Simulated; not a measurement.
# Pd3Tl3Y3, r2SCAN: a self-consistent calculation at fixed positions

Program: an electronic-structure code (development build), plane waves with its own PAW datasets. The cell matches entry 1523613 of the Crystallography Open Database, at 1.003 times its volume per atom.

## Input

Lengths are in Å, energies in eV and positions fractional. Keys for the starting density, mixing and convergence are left out.

```yaml
crystal:
  lattice:
    - [3.877567, 6.716138, 0.0]
    - [-3.877567, 6.716138, 0.0]
    - [0.0, 0.0, 3.754453]
  atoms:
    - { symbol: Pd, position: [0.0, 0.0, 0.5] }
    - { symbol: Tl, position: [0.245, 0.755, 0.0] }
    - { symbol: Tl, position: [0.755, 0.0, 0.0] }
    - { symbol: Tl, position: [0.0, 0.245, 0.0] }
    - { symbol: Pd, position: [0.3333, 0.3334, 0.0] }
    - { symbol: Pd, position: [0.6667, 0.6666, 0.0] }
    - { symbol: "Y", position: [0.585, 0.415, 0.5] }
    - { symbol: "Y", position: [0.415, 0.0, 0.5] }
    - { symbol: "Y", position: [0.0, 0.585, 0.5] }
kpoints:
  mp_grid: { grid: [3, 3, 5], shift: [0.0, 0.0, 0.0] }
magnetization:
  spin_polarized: false
scf:
  occupations: { method: fermi_dirac, width: 0.0179 }
  lower_state_search: "off"
hamiltonian:
  pseudopotentials: { kind: paw }
  xc: r2scan
basis:
  ecutwfc: 500
```

## Result

- Free energy: -66918.2671 eV per cell, -7435.3630 eV per atom (its zero depends on the PAW datasets)
- Energy extrapolated to zero smearing: -66918.2576 eV per cell
- Valence electrons: 126
- k-points at the start of the run: 12
- Spin: not polarised

Electrons near each atom are the smooth valence density's integral over a sphere (radii in Å: Pd 1.40, Tl 1.40, Y 1.40). The spheres may overlap, only waves up to 11 Å⁻¹ are summed, and the values aren't ionic charges.

| Atom | Electrons |
|---|---|
| Pd 1 | 17.59 |
| Tl 2 | 11.51 |
| Tl 3 | 11.51 |
| Tl 4 | 11.51 |
| Pd 5 | 17.38 |
| Pd 6 | 17.38 |
| Y 7 | 8.81 |
| Y 8 | 8.81 |
| Y 9 | 8.81 |

Long-wave Fourier components of the smooth valence density, as its integral over the cell times exp(-iG·r), in electrons:

| h k l | d, Å | Re | Im |
|---|---|---|---|
| 0 1 0 | 6.716 | 5.37 | 0.00 |
| 1 0 0 | 6.716 | 5.39 | 0.00 |
| 1 1 0 | 6.716 | 5.39 | 0.00 |
| 1 -1 0 | 3.878 | 24.9 | 4.26 |
| 1 2 0 | 3.878 | 24.9 | 4.26 |
| 2 1 0 | 3.878 | 24.9 | -4.26 |
| 0 0 1 | 3.755 | 19.7 | 0.00 |
| 0 2 0 | 3.358 | 3.77 | 0.00 |
| 2 0 0 | 3.358 | 3.74 | 0.00 |
| 2 2 0 | 3.358 | 3.74 | 0.00 |
| 0 1 1 | 3.277 | -12.9 | 0.00 |
| 0 1 -1 | 3.277 | -12.9 | 0.00 |
| 1 0 1 | 3.277 | -12.9 | 0.00 |
| 1 0 -1 | 3.277 | -12.9 | 0.00 |

This state isn't known to be the ground state.
